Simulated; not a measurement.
# Ge2Fe2Dy, PBE: a self-consistent calculation at fixed positions

Program: an electronic-structure code (development build), plane waves with its own PAW datasets. The cell is disordered. It was generated, and needn't be a real material.

## Input

Lengths are in Å, energies in eV and positions fractional. Keys for the starting density, mixing and convergence are left out.

```yaml
crystal:
  lattice:
    - [4.156822, -0.180936, 0.293659]
    - [-0.168746, 5.16534, 0.67521]
    - [0.635099, -0.103856, 4.042765]
  atoms:
    - { symbol: Ge, position: [0.898547, 0.531894, 0.389737] }
    - { symbol: Ge, position: [0.228204, 0.731739, 0.693098] }
    - { symbol: Fe, position: [0.230489, 0.215218, 0.725633] }
    - { symbol: Fe, position: [0.444374, 0.439255, 0.143961] }
    - { symbol: Dy, position: [0.795541, 0.027392, 0.344858] }
kpoints:
  mp_grid: { grid: [5, 4, 5], shift: [0.5, 0.0, 0.5] }
magnetization:
  spin_polarized: false
scf:
  occupations: { method: fermi_dirac }
  lower_state_search: "off"
hamiltonian:
  pseudopotentials: { kind: paw }
  xc: pbe
basis:
  ecutwfc: 420
```

## Result

- Free energy: -28151.0258 eV per cell, -5630.2052 eV per atom (its zero depends on the PAW datasets)
- Energy extrapolated to zero smearing: -28150.6061 eV per cell
- Valence electrons: 80
- k-points at the start of the run: 51
- Spin: not polarised

Electrons near each atom are the smooth valence density's integral over a sphere (radii in Å: Ge 1.40, Fe 1.40, Dy 1.40). The spheres may overlap, only waves up to 11 Å⁻¹ are summed, and the values aren't ionic charges.

| Atom | Electrons |
|---|---|
| Ge 1 | 13.39 |
| Ge 2 | 13.13 |
| Fe 3 | 15.71 |
| Fe 4 | 15.77 |
| Dy 5 | 18.16 |

Long-wave Fourier components of the smooth valence density, as its integral over the cell times exp(-iG·r), in electrons:

| h k l | d, Å | Re | Im |
|---|---|---|---|
| 0 1 0 | 5.166 | -6.82 | -7.55 |
| 1 0 0 | 4.047 | 4.01 | -7.49 |
| 0 0 1 | 3.962 | -14.8 | -6.51 |
| 1 -1 0 | 3.336 | 8.66 | 4.09 |
| 0 1 1 | 3.336 | -8.80 | 0.92 |
| 1 0 1 | 3.233 | 16.2 | -5.78 |
| 1 1 0 | 3.054 | 3.93 | 13.6 |
| 0 1 -1 | 2.981 | -4.39 | -10.1 |
| 1 1 1 | 2.768 | 20.5 | -5.94 |
| 1 -1 1 | 2.714 | 18.3 | -4.90 |
| 0 2 0 | 2.583 | 8.10 | -6.42 |
| 1 0 -1 | 2.549 | -41.3 | -10.5 |
| 1 -1 -1 | 2.416 | 5.61 | 2.36 |
| 0 2 1 | 2.288 | 3.31 | -24.1 |

This state isn't known to be the ground state.
